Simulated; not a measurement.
# Tl2Ga2S4, PBE: a self-consistent calculation at fixed positions

Program: an electronic-structure code (development build), plane waves with its own PAW datasets. The cell is a known structure type with other elements put in, then strained and with its atoms displaced. It was generated, and needn't be a real material.

## Input

Lengths are in Å, energies in eV and positions fractional. Keys for the starting density, mixing and convergence are left out.

```yaml
crystal:
  lattice:
    - [-0.091463, 5.752376, -0.020718]
    - [5.851615, -0.091463, -0.013902]
    - [2.893715, 2.850783, -5.757384]
  atoms:
    - { symbol: Tl, position: [0.01573, 0.00866, 0.986324] }
    - { symbol: Tl, position: [0.742494, 0.251809, 0.497932] }
    - { symbol: Ga, position: [0.514605, 0.509155, 0.995004] }
    - { symbol: Ga, position: [0.244713, 0.717968, 0.504925] }
    - { symbol: S, position: [0.380332, 0.382695, 0.752842] }
    - { symbol: S, position: [0.634602, 0.142438, 0.233173] }
    - { symbol: S, position: [0.834459, 0.867588, 0.770167] }
    - { symbol: S, position: [0.11075, 0.625654, 0.240185] }
kpoints:
  mp_grid: { grid: [4, 4, 3], shift: [0.5, 0.0, 0.5] }
magnetization:
  spin_polarized: false
scf:
  occupations: { method: methfessel_paxton, width: 0.1562 }
  lower_state_search: "off"
hamiltonian:
  pseudopotentials: { kind: paw }
  xc: pbe
basis:
  ecutwfc: 420
```

## Result

- Free energy: -34061.5957 eV per cell, -4257.6995 eV per atom (its zero depends on the PAW datasets)
- Energy extrapolated to zero smearing: -34061.5946 eV per cell
- Valence electrons: 76
- k-points at the start of the run: 24
- Spin: not polarised

Electrons near each atom are the smooth valence density's integral over a sphere (radii in Å: Tl 1.40, Ga 1.40, S 1.32). The spheres may overlap, only waves up to 11 Å⁻¹ are summed, and the values aren't ionic charges.

| Atom | Electrons |
|---|---|
| Tl 1 | 11.50 |
| Tl 2 | 11.49 |
| Ga 3 | 12.02 |
| Ga 4 | 11.85 |
| S 5 | 5.45 |
| S 6 | 5.36 |
| S 7 | 5.41 |
| S 8 | 5.42 |

Long-wave Fourier components of the smooth valence density, as the integral over the cell of the density times exp(-iG·r), in electrons:

| h k l | d, Å | Re | Im |
|---|---|---|---|
| 0 0 1 | 5.740 | 1.46 | 1.48 |
| 0 1 1 | 5.222 | 0.72 | 0.00 |
| 0 1 0 | 5.202 | -3.96 | 0.87 |
| 1 0 1 | 5.156 | -0.58 | 0.68 |
| 1 0 0 | 5.126 | -1.64 | 0.30 |
| 1 -1 0 | 4.167 | -0.03 | 0.74 |
| 1 1 1 | 4.037 | 0.06 | -4.29 |
| 1 -1 1 | 3.375 | 33.2 | 11.6 |
| 1 -1 -1 | 3.369 | 35.5 | -15.0 |
| 1 1 2 | 3.316 | 34.6 | -10.9 |
| 1 1 0 | 3.289 | 33.2 | 12.0 |
| 0 1 2 | 3.209 | -3.36 | 3.12 |
| 1 0 2 | 3.196 | -2.72 | -1.51 |
| 0 1 -1 | 3.195 | 1.00 | -1.90 |

This state isn't known to be the ground state.
